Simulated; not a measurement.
# Br2OZn4, r2SCAN: a self-consistent calculation at fixed positions

Program: an electronic-structure code (development build), plane waves with its own PAW datasets. The cell is a known structure type with other elements put in, at an estimated volume. It was generated, and needn't be a real material.

## Input

Lengths are in Å, energies in eV and positions fractional. Keys for the starting density, mixing and convergence are left out.

```yaml
crystal:
  lattice:
    - [0.0, 4.376545, 0.0]
    - [4.376545, 0.0, 0.0]
    - [2.188273, 2.188273, -6.933818]
  atoms:
    - { symbol: Br, position: [0.35614, 0.35614, 0.28772] }
    - { symbol: Br, position: [0.64386, 0.64386, 0.71228] }
    - { symbol: O, position: [0.0, 0.0, 0.0] }
    - { symbol: Zn, position: [0.15489, 0.15489, 0.69022] }
    - { symbol: Zn, position: [0.84511, 0.84511, 0.30978] }
    - { symbol: Zn, position: [0.5, 0.0, 0.0] }
    - { symbol: Zn, position: [0.0, 0.5, 0.0] }
kpoints:
  mp_grid: { grid: [4, 4, 3], shift: [0.0, 0.0, 0.0] }
magnetization:
  spin_polarized: false
scf:
  occupations: { method: tetrahedron }
  lower_state_search: "off"
hamiltonian:
  pseudopotentials: { kind: paw }
  xc: r2scan
basis:
  ecutwfc: 500
```

## Result

- Free energy: -19454.6630 eV per cell, -2779.2376 eV per atom (its zero depends on the PAW datasets)
- Valence electrons: 68
- k-points at the start of the run: 17
- Spin: not polarised

Electrons near each atom are the smooth valence density's integral over a sphere (radii in Å: Br 1.40, O 0.95, Zn 1.40). The spheres may overlap, only waves up to 11 Å⁻¹ are summed, and the values aren't ionic charges.

| Atom | Electrons |
|---|---|
| Br 1 | 6.00 |
| Br 2 | 6.00 |
| O 3 | 5.64 |
| Zn 4 | 11.01 |
| Zn 5 | 11.01 |
| Zn 6 | 11.05 |
| Zn 7 | 11.05 |

Long-wave Fourier components of the smooth valence density, as its integral over the cell times exp(-iG·r), in electrons:

| h k l | d, Å | Re | Im |
|---|---|---|---|
| 0 0 1 | 6.934 | 16.8 | 0.00 |
| 0 1 0 | 4.174 | 10.7 | 0.00 |
| 0 1 1 | 4.174 | 10.7 | 0.00 |
| 1 0 0 | 4.174 | 10.7 | 0.00 |
| 1 0 1 | 4.174 | 10.7 | 0.00 |
| 0 0 2 | 3.467 | 3.32 | 0.00 |
| 0 1 2 | 3.178 | -6.65 | 0.00 |
| 1 0 2 | 3.178 | -6.65 | 0.00 |
| 1 0 -1 | 3.178 | -6.65 | 0.00 |
| 0 1 -1 | 3.178 | -6.65 | 0.00 |
| 1 1 1 | 3.095 | 10.7 | 0.00 |
| 1 -1 0 | 3.095 | 10.7 | 0.00 |
| 1 1 0 | 2.826 | -19.2 | 0.00 |
| 1 1 2 | 2.826 | -19.2 | 0.00 |

This state isn't known to be the ground state.
